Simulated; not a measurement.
# B4V2, a composed functional: a self-consistent calculation at fixed positions

Program: an electronic-structure code (development build), plane waves with its own PAW datasets. The cell is a known structure type with other elements put in, at an estimated volume. It was generated, and needn't be a real material.

## Input

Lengths are in Å, energies in eV and positions fractional. Keys for the starting density, mixing and convergence are left out.

```yaml
crystal:
  lattice:
    - [3.3651668, 0.0, 0.0]
    - [0.0, 3.3651668, 0.0]
    - [0.0, 0.0, 4.852489]
  atoms:
    - { symbol: B, position: [0.25, 0.25, 0.454] }
    - { symbol: B, position: [0.25, 0.25, 0.954] }
    - { symbol: B, position: [0.75, 0.75, 0.546] }
    - { symbol: B, position: [0.75, 0.75, 0.046] }
    - { symbol: V, position: [0.75, 0.25, 0.25] }
    - { symbol: V, position: [0.25, 0.75, 0.75] }
kpoints:
  mp_grid: { grid: [5, 5, 4], shift: [0.0, 0.0, 0.0] }
magnetization:
  spin_polarized: false
scf:
  occupations: { method: fermi_dirac }
  lower_state_search: "off"
hamiltonian:
  pseudopotentials: { kind: paw }
  xc: { exchange: slater, correlation: lda }
basis:
  ecutwfc: 420
```

## Result

- Free energy: -6314.4787 eV per cell, -1052.4131 eV per atom (its zero depends on the PAW datasets)
- Energy extrapolated to zero smearing: -6314.4337 eV per cell
- Valence electrons: 38
- k-points at the start of the run: 18
- Spin: not polarised

Electrons near each atom are the smooth valence density's integral over a sphere (radii in Å: B 1.15, V 1.40). The spheres may overlap, only waves up to 11 Å⁻¹ are summed, and the values aren't ionic charges.

| Atom | Electrons |
|---|---|
| B 1 | 3.02 |
| B 2 | 3.02 |
| B 3 | 3.02 |
| B 4 | 3.02 |
| V 5 | 13.47 |
| V 6 | 13.47 |

Long-wave Fourier components of the smooth valence density, as the integral over the cell of the density times exp(-iG·r), in electrons:

| h k l | d, Å | Re | Im |
|---|---|---|---|
| 0 1 1 | 2.765 | -15.7 | 0.00 |
| 0 1 -1 | 2.765 | 15.7 | 0.00 |
| 1 0 1 | 2.765 | 15.7 | 0.00 |
| 1 0 -1 | 2.765 | -15.7 | 0.00 |
| 0 0 2 | 2.426 | -11.2 | 0.00 |
| 1 1 0 | 2.380 | 10.4 | 0.00 |
| 1 -1 0 | 2.380 | -10.4 | 0.00 |
| 0 1 2 | 1.968 | 1.15 | 0.00 |
| 0 1 -2 | 1.968 | -1.15 | 0.00 |
| 1 0 2 | 1.968 | 1.15 | 0.00 |
| 1 0 -2 | 1.968 | -1.15 | 0.00 |
| 1 1 2 | 1.699 | -9.77 | 0.00 |
| 1 1 -2 | 1.699 | -9.77 | 0.00 |
| 1 -1 2 | 1.699 | 9.77 | 0.00 |

This state isn't known to be the ground state.
